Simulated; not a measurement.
# HoS2Na, PBE +U with spin-orbit coupling: a self-consistent calculation at fixed positions

Program: an electronic-structure code (development build), plane waves with its own PAW datasets. The cell is strained, with displaced atoms. It was generated, and needn't be a real material.

## Input

Lengths are in Å, energies in eV and positions fractional. Keys for the starting density, mixing and convergence are left out.

```yaml
crystal:
  lattice:
    - [1.948041, 3.427799, -0.044426]
    - [-2.035411, 3.478243, -0.09318]
    - [0.110647, -2.434858, 7.100635]
  atoms:
    - { symbol: Ho, position: [0.006101, 0.997649, 0.008241], spin: 4, spin_axis: [-0.79651, -0.51768, 0.31238] }
    - { symbol: S, position: [0.220304, 0.244286, 0.758453] }
    - { symbol: S, position: [0.732739, 0.716032, 0.19924] }
    - { symbol: Na, position: [0.463714, 0.474172, 0.500549] }
kpoints:
  mp_grid: { grid: [5, 5, 3], shift: [0.5, 0.0, 0.0] }
magnetization:
  noncollinear: true
  spin_orbit: true
scf:
  occupations: { method: fermi_dirac }
hamiltonian:
  pseudopotentials: { kind: paw_fr }
  xc: pbe
  hubbard:
    sites: [{ species: Ho, l: f, u_eff: 3.69 }]
    projectors: all-electron-ortho-atomic
basis:
  ecutwfc: 420
```

## Result

- Free energy: -14629.5571 eV per cell, -3657.3893 eV per atom (its zero depends on the PAW datasets)
- Energy extrapolated to zero smearing: -14629.5565 eV per cell
- Valence electrons: 42
- k-points at the start of the run: 75
- Spin: spinor wavefunctions
- Total spin moment of the cell: about (-3.2, 1.8, -0.8) μB

Electrons near each atom are the smooth valence density's integral over a sphere (radii in Å: Ho 1.40, S 1.32, Na 1.40). The spheres may overlap, only waves up to 11 Å⁻¹ are summed, and the values aren't ionic charges. The spin moments are the program's own, under a smooth weight round each atom that overlaps its neighbours', so an atom can show some of a neighbour's spin and they needn't add up to the total.

| Atom | Electrons | Spin moment (x, y, z), μB |
|---|---|---|
| Ho 1 | 18.72 | -3.05, 1.77, -0.82 |
| S 2 | 5.31 | -0.01, 0.00, 0.00 |
| S 3 | 5.44 | -0.01, 0.00, 0.00 |
| Na 4 | 8.20 | 0.00, 0.00, 0.00 |

Eigenvalues of the Hubbard occupation matrices (spin and orbital together):

- Ho 1 4f: 0.00 0.02 0.02 0.03 1.00 1.00 1.00 1.00 1.00 1.00 1.00 1.00 1.00 1.00

Long-wave Fourier components of the smooth valence density, as the integral over the cell of the density times exp(-iG·r), in electrons:

| h k l | d, Å | Re | Im |
|---|---|---|---|
| 0 0 1 | 7.049 | 12.5 | -0.60 |
| 0 0 2 | 3.525 | 15.6 | -3.29 |
| 1 1 -1 | 3.426 | 7.17 | -2.42 |
| 0 1 0 | 3.418 | 7.02 | -0.97 |
| 1 0 0 | 3.369 | 7.85 | -2.07 |
| 0 1 -1 | 3.350 | 14.8 | 2.16 |
| 1 0 -1 | 3.247 | 14.8 | 1.68 |
| 1 1 0 | 3.244 | 14.5 | 0.62 |
| 1 1 -2 | 2.942 | 24.2 | 3.64 |
| 1 0 1 | 2.868 | 24.0 | 1.65 |
| 0 1 1 | 2.859 | 23.9 | 1.76 |
| 0 1 -2 | 2.744 | 4.87 | 0.57 |
| 1 0 -2 | 2.655 | 4.39 | -0.49 |
| 1 1 1 | 2.625 | 5.36 | -3.68 |

This state isn't known to be the ground state. An open f shell has many self-consistent states, and a run often ends in a higher one.
